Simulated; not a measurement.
# ZnGeLi2, a composed functional: a self-consistent calculation at fixed positions

Program: an electronic-structure code (development build), plane waves with its own PAW datasets. The cell matches entry 1528672 of the Crystallography Open Database, at 1.001 times its volume per atom.

## Input

Lengths are in Å, energies in eV and positions fractional. Keys for the starting density, mixing and convergence are left out.

```yaml
crystal:
  lattice:
    - [0.0, 3.058144, 3.058144]
    - [3.058144, 0.0, 3.058144]
    - [3.058144, 3.058144, 0.0]
  atoms:
    - { symbol: Zn, position: [0.75, 0.75, 0.75] }
    - { symbol: Ge, position: [0.5, 0.5, 0.5] }
    - { symbol: Li, position: [0.0, 0.0, 0.0] }
    - { symbol: Li, position: [0.25, 0.25, 0.25] }
kpoints:
  mp_grid: { grid: [5, 5, 5], shift: [0.0, 0.0, 0.0] }
magnetization:
  spin_polarized: false
scf:
  occupations: { method: fermi_dirac }
  lower_state_search: "off"
hamiltonian:
  pseudopotentials: { kind: paw }
  xc: { exchange: b88, correlation: pbe }
basis:
  ecutwfc: 420
```

## Result

- Free energy: -8044.6285 eV per cell, -2011.1571 eV per atom (its zero depends on the PAW datasets)
- Energy extrapolated to zero smearing: -8044.6214 eV per cell
- Valence electrons: 32
- k-points at the start of the run: 10
- Spin: not polarised

Electrons near each atom are the smooth valence density's integral over a sphere (radii in Å: Zn 1.40, Ge 1.40, Li 1.40). The spheres may overlap, only waves up to 11 Å⁻¹ are summed, and the values aren't ionic charges.

| Atom | Electrons |
|---|---|
| Zn 1 | 11.34 |
| Ge 2 | 13.02 |
| Li 3 | 2.81 |
| Li 4 | 2.91 |

Long-wave Fourier components of the smooth valence density, as the integral over the cell of the density times exp(-iG·r), in electrons:

| h k l | d, Å | Re | Im |
|---|---|---|---|
| 1 1 1 | 3.531 | -8.60 | -7.14 |
| 0 0 1 | 3.531 | -8.60 | 7.14 |
| 0 1 0 | 3.531 | -8.60 | 7.14 |
| 1 0 0 | 3.531 | -8.60 | 7.14 |
| 0 1 1 | 3.058 | 1.28 | 0.00 |
| 1 0 1 | 3.058 | 1.28 | 0.00 |
| 1 1 0 | 3.058 | 1.28 | 0.00 |
| 1 2 1 | 2.162 | 17.5 | 0.00 |
| 2 1 1 | 2.162 | 17.5 | 0.00 |
| 0 1 -1 | 2.162 | 17.5 | 0.00 |
| 1 0 -1 | 2.162 | 17.5 | 0.00 |
| 1 1 2 | 2.162 | 17.5 | 0.00 |
| 1 -1 0 | 2.162 | 17.5 | 0.00 |
| 0 2 1 | 1.844 | -5.33 | -4.48 |

This state isn't known to be the ground state.
